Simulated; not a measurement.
# O6Pb2TeMg, r2SCAN: a self-consistent calculation at fixed positions

Program: an electronic-structure code (development build), plane waves with its own PAW datasets. The cell is a slab in vacuum. It was generated, and needn't be a real material.

## Input

Lengths are in Å, energies in eV and positions fractional. Keys for the starting density, mixing and convergence are left out.

```yaml
crystal:
  lattice:
    - [5.615798, 0.0, 0.0]
    - [2.739094, -4.920311, 0.0]
    - [0.0, 0.0, 20.47580536]
  atoms:
    - { symbol: O, position: [0.94217, 0.466286, 0.53299793] }
    - { symbol: O, position: [0.302277, 0.300752, 0.41743836] }
    - { symbol: O, position: [0.30025, 0.793529, 0.42251386] }
    - { symbol: O, position: [0.940262, 0.93977, 0.53315755] }
    - { symbol: O, position: [0.461351, 0.961746, 0.53796888] }
    - { symbol: O, position: [0.755244, 0.309481, 0.41512409] }
    - { symbol: Pb, position: [0.452936, 0.460859, 0.53371343] }
    - { symbol: Pb, position: [0.773043, 0.788803, 0.41843681] }
    - { symbol: Te, position: [0.75238, 0.799715, 0.58487591] }
    - { symbol: Mg, position: [0.106397, 0.130425, 0.47638561] }
kpoints:
  mp_grid: { grid: [4, 4, 1], shift: [0.5, 0.5, 0.0] }
magnetization:
  spin_polarized: false
scf:
  occupations: { method: gaussian, width: 0.2423 }
  lower_state_search: "off"
hamiltonian:
  pseudopotentials: { kind: paw }
  xc: r2scan
efield:
  axis: 3
  dipole_correction: true
basis:
  ecutwfc: 500
```

## Result

- Free energy: -36165.6292 eV per cell, -3616.5629 eV per atom (its zero depends on the PAW datasets)
- Energy extrapolated to zero smearing: -36165.5424 eV per cell
- Valence electrons: 90
- k-points at the start of the run: 8
- Spin: not polarised

Electrons near each atom are the smooth valence density's integral over a sphere (radii in Å: O 0.95, Pb 1.40, Te 1.40, Mg 1.40). The spheres may overlap, only waves up to 11 Å⁻¹ are summed, and the values aren't ionic charges.

| Atom | Electrons |
|---|---|
| O 1 | 5.70 |
| O 2 | 5.35 |
| O 3 | 5.42 |
| O 4 | 5.72 |
| O 5 | 5.88 |
| O 6 | 5.37 |
| Pb 7 | 11.74 |
| Pb 8 | 11.66 |
| Te 9 | 15.02 |
| Mg 10 | 9.61 |

Long-wave Fourier components of the smooth valence density, as its integral over the cell times exp(-iG·r), in electrons:

| h k l | d, Å | Re | Im |
|---|---|---|---|
| 0 0 1 | 20.476 | -81.9 | -2.39 |
| 0 0 2 | 10.238 | 60.2 | 3.25 |
| 0 0 3 | 6.825 | -32.0 | -1.61 |
| 0 0 4 | 5.119 | 5.30 | -2.58 |
| 0 1 0 | 4.920 | 4.63 | 10.4 |
| 1 0 0 | 4.907 | -0.15 | 12.2 |
| 1 1 0 | 4.848 | -11.8 | 1.26 |
| 0 1 1 | 4.784 | -8.79 | -8.05 |
| 0 1 -1 | 4.784 | 0.48 | -8.33 |
| 1 0 1 | 4.772 | -4.36 | -10.8 |
| 1 0 -1 | 4.772 | 3.99 | -8.37 |
| 1 1 1 | 4.718 | 6.67 | -3.72 |
| 1 1 -1 | 4.718 | 12.4 | 2.95 |
| 0 1 2 | 4.435 | 10.7 | 2.61 |

This state isn't known to be the ground state.
